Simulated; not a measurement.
# C3Nd2, PBEsol: a self-consistent calculation at fixed positions

Program: an electronic-structure code (development build), plane waves with its own PAW datasets. The cell is a crystal's, with a point defect. It was generated, and needn't be a real material.

## Input

Lengths are in Å, energies in eV and positions fractional. Keys for the starting density, mixing and convergence are left out.

```yaml
crystal:
  lattice:
    - [-1.971314, 5.721508, 3.27335]
    - [3.817301, -0.037417, -0.007817]
    - [1.89648, 1.862476, -3.237932]
  atoms:
    - { symbol: C, position: [0.687992, 0.381781, 0.879579] }
    - { symbol: C, position: [0.287387, 0.58523, 0.099291] }
    - { symbol: C, position: [0.814579, 0.603991, 0.576127] }
    - { symbol: Nd, position: [0.01517, 0.983035, 0.990646] }
    - { symbol: Nd, position: [0.509713, 0.994016, 0.522037] }
kpoints:
  mp_grid: { grid: [3, 6, 5], shift: [0.5, 0.0, 0.5] }
magnetization:
  spin_polarized: false
scf:
  occupations: { method: fermi_dirac }
  lower_state_search: "off"
hamiltonian:
  pseudopotentials: { kind: paw }
  xc: pbesol
basis:
  ecutwfc: 420
```

## Result

- Free energy: -15207.6210 eV per cell, -3041.5242 eV per atom (its zero depends on the PAW datasets)
- Energy extrapolated to zero smearing: -15207.1251 eV per cell
- Valence electrons: 40
- k-points at the start of the run: 46
- Spin: not polarised

Electrons near each atom are the smooth valence density's integral over a sphere (radii in Å: C 1.06, Nd 1.40). The spheres may overlap, only waves up to 11 Å⁻¹ are summed, and the values aren't ionic charges.

| Atom | Electrons |
|---|---|
| C 1 | 3.93 |
| C 2 | 3.35 |
| C 3 | 3.94 |
| Nd 4 | 11.46 |
| Nd 5 | 11.47 |

Long-wave Fourier components of the smooth valence density, as its integral over the cell times exp(-iG·r), in electrons:

| h k l | d, Å | Re | Im |
|---|---|---|---|
| 1 0 0 | 6.572 | -0.86 | 2.67 |
| 0 0 1 | 3.741 | 2.08 | 3.06 |
| 1 -1 0 | 3.316 | -1.19 | -3.22 |
| 1 -1 -1 | 3.295 | 8.21 | 0.79 |
| 2 0 0 | 3.286 | 8.46 | -1.04 |
| 0 1 0 | 3.284 | 8.30 | 2.23 |
| 0 1 1 | 3.273 | -0.21 | -0.57 |
| 1 0 1 | 3.260 | 7.99 | -4.01 |
| 1 0 -1 | 3.243 | 16.0 | -3.12 |
| 2 -1 0 | 2.717 | 17.3 | -2.67 |
| 2 -1 -1 | 2.700 | 0.79 | -2.44 |
| 1 1 0 | 2.665 | 1.43 | -0.08 |
| 1 1 1 | 2.664 | 16.9 | 0.58 |
| 2 0 1 | 2.477 | -0.22 | -1.36 |

This state isn't known to be the ground state.
